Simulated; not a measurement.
# Pu2O4, PBE +U: a self-consistent calculation at fixed positions

Program: an electronic-structure code (development build), plane waves with its own PAW datasets. The cell is a known structure type with other elements put in, at an estimated volume. It was generated, and needn't be a real material.

## Input

Lengths are in Å, energies in eV and positions fractional. Keys for the starting density, mixing and convergence are left out.

```yaml
crystal:
  lattice:
    - [2.70086124, 2.70086124, 0.0]
    - [-2.70086124, 2.70086124, 0.0]
    - [0.0, 0.0, 5.40172248]
  atoms:
    - { symbol: Pu, position: [0.0, 0.0, 0.0], spin: 4.0 }
    - { symbol: Pu, position: [0.5, 0.5, 0.5], spin: 4.0 }
    - { symbol: O, position: [0.5, 0.0, 0.25] }
    - { symbol: O, position: [0.0, 0.5, 0.75] }
    - { symbol: O, position: [0.5, 0.0, 0.75] }
    - { symbol: O, position: [0.0, 0.5, 0.25] }
kpoints:
  mp_grid: { grid: [5, 5, 4], shift: [0.0, 0.0, 0.0] }
magnetization:
  spin_polarized: true
scf:
  occupations: { method: fermi_dirac, width: 0.0316 }
hamiltonian:
  pseudopotentials: { kind: paw }
  xc: pbe
  hubbard:
    projectors: all-electron-ortho-atomic
    sites: [{ species: Pu, l: f, u_eff: 7.25 }]
basis:
  ecutwfc: 420
```

## Result

- Free energy: -32416.9053 eV per cell, -5402.8175 eV per atom (its zero depends on the PAW datasets)
- Energy extrapolated to zero smearing: -32416.9053 eV per cell
- Valence electrons: 56
- k-points at the start of the run: 51 (the crystal's symmetry wasn't imposed)
- Spin: collinear
- Total spin moment of the cell: about 8.0 μB

Electrons near each atom are the smooth valence density's integral over a sphere (radii in Å: Pu 1.40, O 0.95). The spheres may overlap, only waves up to 11 Å⁻¹ are summed, and the values aren't ionic charges. The spin moments are the program's own, from other spheres that don't overlap.

| Atom | Electrons | Spin moment, μB |
|---|---|---|
| Pu 1 | 13.13 | 3.68 |
| Pu 2 | 13.13 | 3.68 |
| O 3 | 5.76 | -0.04 |
| O 4 | 5.76 | -0.04 |
| O 5 | 5.76 | -0.04 |
| O 6 | 5.76 | -0.04 |

Long-wave Fourier components of the smooth valence density, as the integral over the cell of the density times exp(-iG·r), in electrons:

| h k l | d, Å | Re | Im |
|---|---|---|---|
| 0 1 1 | 3.119 | 15.4 | 0.00 |
| 0 1 -1 | 3.119 | 15.4 | 0.00 |
| 1 0 1 | 3.119 | 15.4 | 0.00 |
| 1 0 -1 | 3.119 | 15.4 | 0.00 |
| 0 0 2 | 2.701 | -4.44 | 0.00 |
| 1 1 0 | 2.701 | -4.44 | 0.00 |
| 1 -1 0 | 2.701 | -4.44 | 0.00 |
| 0 2 0 | 1.910 | 17.3 | 0.00 |
| 1 1 2 | 1.910 | 17.4 | 0.00 |
| 1 1 -2 | 1.910 | 17.4 | 0.00 |
| 1 -1 2 | 1.910 | 17.4 | 0.00 |
| 1 -1 -2 | 1.910 | 17.4 | 0.00 |
| 2 0 0 | 1.910 | 17.3 | 0.00 |
| 1 2 0 | 1.708 | 0.06 | 0.00 |

This state isn't known to be the ground state. An open f shell has many self-consistent states, and a run often ends in a higher one.
